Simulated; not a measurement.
# Hg3Sr3O6, PBE with spin-orbit coupling: a self-consistent calculation at fixed positions

Program: an electronic-structure code (development build), plane waves with its own PAW datasets. The cell matches entry 2002576 of the Crystallography Open Database, at 0.975 times its volume per atom.

## Input

Lengths are in Å, energies in eV and positions fractional. Keys for the starting density, mixing and convergence are left out.

```yaml
crystal:
  lattice:
    - [3.800931, 0.0, 0.0]
    - [-1.900466, 3.291708, 0.0]
    - [0.0, 0.0, 18.831112]
  atoms:
    - { symbol: Hg, position: [0.375, 0.0, 0.6667] }
    - { symbol: Hg, position: [0.0, 0.375, 0.33337] }
    - { symbol: Hg, position: [0.625, 0.625, 3.0e-05] }
    - { symbol: Sr, position: [0.371, 0.0, 0.1667] }
    - { symbol: Sr, position: [0.0, 0.371, 0.83337] }
    - { symbol: Sr, position: [0.629, 0.629, 0.50003] }
    - { symbol: O, position: [0.631, 0.628, 0.103] }
    - { symbol: O, position: [0.372, 0.003, 0.76967] }
    - { symbol: O, position: [0.997, 0.369, 0.43633] }
    - { symbol: O, position: [0.628, 0.631, 0.897] }
    - { symbol: O, position: [0.003, 0.372, 0.23033] }
    - { symbol: O, position: [0.369, 0.997, 0.56367] }
kpoints:
  mp_grid: { grid: [6, 6, 1], shift: [0.0, 0.0, 0.5] }
magnetization:
  noncollinear: true
  spin_orbit: true
scf:
  occupations: { method: methfessel_paxton, width: 0.0867 }
hamiltonian:
  pseudopotentials: { kind: paw_fr }
  xc: pbe
basis:
  ecutwfc: 420
```

## Result

- Free energy: -55606.5941 eV per cell, -4633.8828 eV per atom (its zero depends on the PAW datasets)
- Energy extrapolated to zero smearing: -55606.5941 eV per cell
- Valence electrons: 126
- k-points at the start of the run: 8
- Spin: spinor wavefunctions, with every site's spin moment under 0.01 μB

Electrons near each atom are the smooth valence density's integral over a sphere (radii in Å: Hg 1.40, Sr 1.40, O 0.95). The spheres may overlap, only waves up to 11 Å⁻¹ are summed, and the values aren't ionic charges.

| Atom | Electrons |
|---|---|
| Hg 1 | 18.92 |
| Hg 2 | 18.92 |
| Hg 3 | 18.92 |
| Sr 4 | 8.17 |
| Sr 5 | 8.17 |
| Sr 6 | 8.17 |
| O 7 | 5.68 |
| O 8 | 5.68 |
| O 9 | 5.68 |
| O 10 | 5.68 |
| O 11 | 5.68 |
| O 12 | 5.68 |

Long-wave Fourier components of the smooth valence density, as the integral over the cell of the density times exp(-iG·r), in electrons:

| h k l | d, Å | Re | Im |
|---|---|---|---|
| 0 0 3 | 6.277 | 16.2 | -0.02 |
| 0 1 0 | 3.292 | -11.1 | 0.00 |
| 1 -1 0 | 3.292 | -11.1 | 0.00 |
| 1 0 0 | 3.292 | -11.1 | 0.00 |
| 0 1 1 | 3.243 | -23.0 | 39.8 |
| 0 1 -1 | 3.243 | -3.78 | -6.55 |
| 1 -1 1 | 3.243 | 45.9 | 0.00 |
| 1 -1 -1 | 3.243 | 7.56 | 0.00 |
| 1 0 1 | 3.243 | -3.78 | -6.54 |
| 1 0 -1 | 3.243 | -23.0 | 39.8 |
| 0 0 6 | 3.139 | 32.8 | -0.07 |
| 0 1 2 | 3.107 | -4.57 | -7.91 |
| 0 1 -2 | 3.107 | -29.7 | 51.3 |
| 1 0 2 | 3.107 | -29.6 | 51.4 |

This state isn't known to be the ground state.
